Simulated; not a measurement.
# Si2Te2Sr2, r2SCAN: a self-consistent calculation at fixed positions

Program: an electronic-structure code (development build), plane waves with its own PAW datasets. The cell is a known structure type with other elements put in, at an estimated volume. It was generated, and needn't be a real material.

## Input

Lengths are in Å, energies in eV and positions fractional. Keys for the starting density, mixing and convergence are left out.

```yaml
crystal:
  lattice:
    - [3.992063, 0.0, 0.0]
    - [0.0, 3.992063, 0.0]
    - [0.0, 0.0, 9.189746]
  atoms:
    - { symbol: Si, position: [0.0, 0.0, 0.0] }
    - { symbol: Si, position: [0.5, 0.5, 0.0] }
    - { symbol: Te, position: [0.0, 0.5, 0.636] }
    - { symbol: Te, position: [0.5, 0.0, 0.364] }
    - { symbol: Sr, position: [0.0, 0.5, 0.225] }
    - { symbol: Sr, position: [0.5, 0.0, 0.775] }
kpoints:
  mp_grid: { grid: [5, 5, 2], shift: [0.0, 0.0, 0.0] }
magnetization:
  spin_polarized: false
scf:
  occupations: { method: fermi_dirac, width: 0.0123 }
  lower_state_search: "off"
hamiltonian:
  pseudopotentials: { kind: paw }
  xc: r2scan
basis:
  ecutwfc: 500
```

## Result

- Free energy: -22378.3038 eV per cell, -3729.7173 eV per atom (its zero depends on the PAW datasets)
- Energy extrapolated to zero smearing: -22378.3020 eV per cell
- Valence electrons: 60
- k-points at the start of the run: 12
- Spin: not polarised

Electrons near each atom are the smooth valence density's integral over a sphere (radii in Å: Si 1.40, Te 1.40, Sr 1.40). The spheres may overlap, only waves up to 11 Å⁻¹ are summed, and the values aren't ionic charges.

| Atom | Electrons |
|---|---|
| Si 1 | 3.17 |
| Si 2 | 3.17 |
| Te 3 | 14.16 |
| Te 4 | 14.16 |
| Sr 5 | 8.30 |
| Sr 6 | 8.30 |

Long-wave Fourier components of the smooth valence density, as its integral over the cell times exp(-iG·r), in electrons:

| h k l | d, Å | Re | Im |
|---|---|---|---|
| 0 0 1 | 9.190 | -9.88 | 0.00 |
| 0 0 2 | 4.595 | -11.9 | 0.00 |
| 0 1 1 | 3.662 | 0.00 | -5.31 |
| 0 1 -1 | 3.662 | 0.00 | 5.31 |
| 1 0 1 | 3.662 | 0.00 | 5.31 |
| 1 0 -1 | 3.662 | 0.00 | -5.31 |
| 0 0 3 | 3.063 | 13.9 | 0.00 |
| 0 1 2 | 3.014 | 0.00 | 21.6 |
| 0 1 -2 | 3.014 | 0.00 | -21.6 |
| 1 0 2 | 3.014 | 0.00 | -21.6 |
| 1 0 -2 | 3.014 | 0.00 | 21.6 |
| 1 1 0 | 2.823 | -24.6 | 0.00 |
| 1 -1 0 | 2.823 | -24.6 | 0.00 |
| 1 1 1 | 2.698 | 11.2 | 0.00 |

This state isn't known to be the ground state.
